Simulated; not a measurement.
# La2Ir2Si6, PBE: a self-consistent calculation at fixed positions

Program: an electronic-structure code (development build), plane waves with its own PAW datasets. The cell is a crystal's, with a point defect. It was generated, and needn't be a real material.

## Input

Lengths are in Å, energies in eV and positions fractional. Keys for the starting density, mixing and convergence are left out.

```yaml
crystal:
  lattice:
    - [-2.200005, 2.337114, 4.932513]
    - [4.372194, 0.074934, -0.044717]
    - [2.349872, 6.889605, -4.814311]
  atoms:
    - { symbol: La, position: [0.994679, 0.995717, 0.981646] }
    - { symbol: La, position: [0.497314, 0.986194, 0.509117] }
    - { symbol: Ir, position: [0.133034, 0.217516, 0.63032] }
    - { symbol: Si, position: [0.656521, 0.290737, 0.122818] }
    - { symbol: Si, position: [0.409859, 0.741466, 0.884255] }
    - { symbol: Si, position: [0.91148, 0.769389, 0.353181] }
    - { symbol: Si, position: [0.47494, 0.632438, 0.181223] }
    - { symbol: Ir, position: [0.980803, 0.646495, 0.690759] }
    - { symbol: Si, position: [0.061965, 0.409815, 0.304502] }
    - { symbol: Si, position: [0.598719, 0.414852, 0.781402] }
kpoints:
  mp_grid: { grid: [4, 5, 2], shift: [0.5, 0.0, 0.0] }
magnetization:
  spin_polarized: false
scf:
  occupations: { method: fermi_dirac }
  lower_state_search: "off"
hamiltonian:
  pseudopotentials: { kind: paw }
  xc: pbe
basis:
  ecutwfc: 420
```

## Result

- Free energy: -40187.7475 eV per cell, -4018.7748 eV per atom (its zero depends on the PAW datasets)
- Energy extrapolated to zero smearing: -40187.6391 eV per cell
- Valence electrons: 80
- k-points at the start of the run: 20
- Spin: not polarised

Electrons near each atom are the smooth valence density's integral over a sphere (radii in Å: La 1.40, Ir 1.40, Si 1.40). The spheres may overlap, only waves up to 11 Å⁻¹ are summed, and the values aren't ionic charges.

| Atom | Electrons |
|---|---|
| La 1 | 8.24 |
| La 2 | 8.20 |
| Ir 3 | 16.20 |
| Si 4 | 3.38 |
| Si 5 | 3.33 |
| Si 6 | 3.39 |
| Si 7 | 3.42 |
| Ir 8 | 16.32 |
| Si 9 | 3.51 |
| Si 10 | 3.52 |

Long-wave Fourier components of the smooth valence density, as its integral over the cell times exp(-iG·r), in electrons:

| h k l | d, Å | Re | Im |
|---|---|---|---|
| 0 0 1 | 8.250 | -12.7 | 22.1 |
| 1 0 0 | 5.385 | 19.9 | -6.29 |
| 1 0 -1 | 4.878 | -9.61 | -8.93 |
| 1 0 1 | 4.213 | 3.05 | 21.5 |
| 0 0 2 | 4.125 | -3.18 | -18.1 |
| 1 -1 -1 | 4.020 | -1.31 | -2.34 |
| 0 1 0 | 3.957 | 1.73 | -0.24 |
| 0 1 1 | 3.914 | 0.01 | 1.13 |
| 1 -1 0 | 3.845 | 4.12 | -3.74 |
| 1 0 -2 | 3.559 | -2.14 | 10.2 |
| 1 -1 -2 | 3.420 | 4.12 | 11.0 |
| 0 1 -1 | 3.299 | 0.38 | 6.58 |
| 0 1 2 | 3.226 | 8.74 | -2.03 |
| 1 -1 1 | 3.119 | 8.58 | 2.03 |

This state isn't known to be the ground state.
